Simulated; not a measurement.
# B2Mg3Lu, a composed functional: a self-consistent calculation at fixed positions

Program: an electronic-structure code (development build), plane waves with its own PAW datasets. The cell is a known structure type with other elements put in, at an estimated volume. It was generated, and needn't be a real material.

## Input

Lengths are in Å, energies in eV and positions fractional. Keys for the starting density, mixing and convergence are left out.

```yaml
crystal:
  lattice:
    - [5.599705, 0.0, 0.0]
    - [-2.799852, 4.849488, 0.0]
    - [0.0, 0.0, 3.145279]
  atoms:
    - { symbol: B, position: [0.3333, 0.6667, 0.0] }
    - { symbol: B, position: [0.6666, 0.3333, 0.0] }
    - { symbol: Mg, position: [0.5, 0.0, 0.5] }
    - { symbol: Mg, position: [0.5, 0.5, 0.5] }
    - { symbol: Mg, position: [0.0, 0.5, 0.5] }
    - { symbol: Lu, position: [0.0, 0.0, 0.0] }
kpoints:
  mp_grid: { grid: [4, 4, 6], shift: [0.0, 0.0, 0.5] }
magnetization:
  spin_polarized: false
scf:
  occupations: { method: fermi_dirac, width: 0.0593 }
  lower_state_search: "off"
hamiltonian:
  pseudopotentials: { kind: paw }
  xc:
    exchange: { pbe: { weight: 1.0, kappa: 0.652, mu: 0.1295 } }
    correlation: lda
basis:
  ecutwfc: 420
```

## Result

- Free energy: -20764.3560 eV per cell, -3460.7260 eV per atom (its zero depends on the PAW datasets)
- Energy extrapolated to zero smearing: -20764.3389 eV per cell
- Valence electrons: 61
- k-points at the start of the run: 21
- Spin: not polarised

Electrons near each atom are the smooth valence density's integral over a sphere (radii in Å: B 1.15, Mg 1.40, Lu 1.40). The spheres may overlap, only waves up to 11 Å⁻¹ are summed, and the values aren't ionic charges.

| Atom | Electrons |
|---|---|
| B 1 | 2.75 |
| B 2 | 2.75 |
| Mg 3 | 9.55 |
| Mg 4 | 9.55 |
| Mg 5 | 9.55 |
| Lu 6 | 22.98 |

Long-wave Fourier components of the smooth valence density, as its integral over the cell times exp(-iG·r), in electrons:

| h k l | d, Å | Re | Im |
|---|---|---|---|
| 0 1 0 | 4.849 | 10.3 | 0.00 |
| 1 0 0 | 4.849 | 10.3 | 0.00 |
| 1 -1 0 | 4.849 | 10.3 | 0.00 |
| 0 0 1 | 3.145 | -1.15 | 0.00 |
| 1 1 0 | 2.800 | 12.2 | 0.00 |
| 1 -2 0 | 2.800 | 12.2 | 0.00 |
| 2 -1 0 | 2.800 | 12.2 | 0.00 |
| 0 1 1 | 2.639 | 21.4 | 0.00 |
| 0 1 -1 | 2.639 | 21.4 | 0.00 |
| 1 0 1 | 2.639 | 21.4 | 0.00 |
| 1 0 -1 | 2.639 | 21.4 | 0.00 |
| 1 -1 1 | 2.639 | 21.4 | 0.00 |
| 1 -1 -1 | 2.639 | 21.4 | 0.00 |
| 0 2 0 | 2.425 | 33.3 | 0.00 |

This state isn't known to be the ground state.
